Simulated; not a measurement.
# Sr2Bi4As4, PBE: a self-consistent calculation at fixed positions

Program: an electronic-structure code (development build), plane waves with its own PAW datasets. The cell is a known structure type with other elements put in, then strained and with its atoms displaced. It was generated, and needn't be a real material.

## Input

Lengths are in Å, energies in eV and positions fractional. Keys for the starting density, mixing and convergence are left out.

```yaml
crystal:
  lattice:
    - [2.123727, 3.702716, -0.027114]
    - [-2.170312, 3.729611, 0.017639]
    - [-0.194683, -0.023798, 18.680375]
  atoms:
    - { symbol: Sr, position: [0.965706, 0.037853, 0.500634] }
    - { symbol: Sr, position: [0.030163, 0.066389, 0.995062] }
    - { symbol: Bi, position: [0.561335, 0.704309, 0.315895] }
    - { symbol: Bi, position: [0.302431, 0.291101, 0.817947] }
    - { symbol: Bi, position: [0.66978, 0.580534, 0.175851] }
    - { symbol: Bi, position: [0.338008, 0.313611, 0.658508] }
    - { symbol: As, position: [0.437799, 0.201227, 0.406104] }
    - { symbol: As, position: [0.693298, 0.63599, 0.894523] }
    - { symbol: As, position: [0.349025, 0.231712, 0.119092] }
    - { symbol: As, position: [0.626495, 0.706272, 0.584003] }
kpoints:
  mp_grid: { grid: [5, 5, 1], shift: [0.5, 0.5, 0.5] }
magnetization:
  spin_polarized: false
scf:
  occupations: { method: fermi_dirac }
  lower_state_search: "off"
hamiltonian:
  pseudopotentials: { kind: paw }
  xc: pbe
basis:
  ecutwfc: 420
```

## Result

- Free energy: -76098.5425 eV per cell, -7609.8542 eV per atom (its zero depends on the PAW datasets)
- Energy extrapolated to zero smearing: -76098.4596 eV per cell
- Valence electrons: 140
- k-points at the start of the run: 13
- Spin: not polarised

Electrons near each atom are the smooth valence density's integral over a sphere (radii in Å: Sr 1.40, Bi 1.40, As 1.40). The spheres may overlap, only waves up to 11 Å⁻¹ are summed, and the values aren't ionic charges.

| Atom | Electrons |
|---|---|
| Sr 1 | 8.23 |
| Sr 2 | 8.08 |
| Bi 3 | 12.90 |
| Bi 4 | 12.81 |
| Bi 5 | 12.99 |
| Bi 6 | 12.82 |
| As 7 | 14.13 |
| As 8 | 14.11 |
| As 9 | 14.17 |
| As 10 | 14.16 |

Long-wave Fourier components of the smooth valence density, as its integral over the cell times exp(-iG·r), in electrons:

| h k l | d, Å | Re | Im |
|---|---|---|---|
| 0 0 1 | 18.677 | -3.82 | -2.29 |
| 0 0 2 | 9.339 | 2.63 | -2.16 |
| 0 0 3 | 6.226 | -11.2 | 7.41 |
| 0 0 4 | 4.669 | -38.2 | -0.27 |
| 0 1 0 | 3.738 | -12.3 | -10.7 |
| 0 0 5 | 3.736 | 4.49 | 5.67 |
| 1 1 0 | 3.716 | -32.4 | -15.1 |
| 1 0 0 | 3.697 | -39.4 | 0.19 |
| 0 1 1 | 3.677 | -3.37 | -7.71 |
| 0 1 -1 | 3.653 | -10.9 | 0.61 |
| 1 1 -1 | 3.646 | 6.96 | -2.09 |
| 1 1 1 | 3.643 | -10.1 | -14.1 |
| 1 0 -1 | 3.640 | 4.16 | -10.3 |
| 1 0 1 | 3.614 | 16.6 | 8.00 |

This state isn't known to be the ground state.
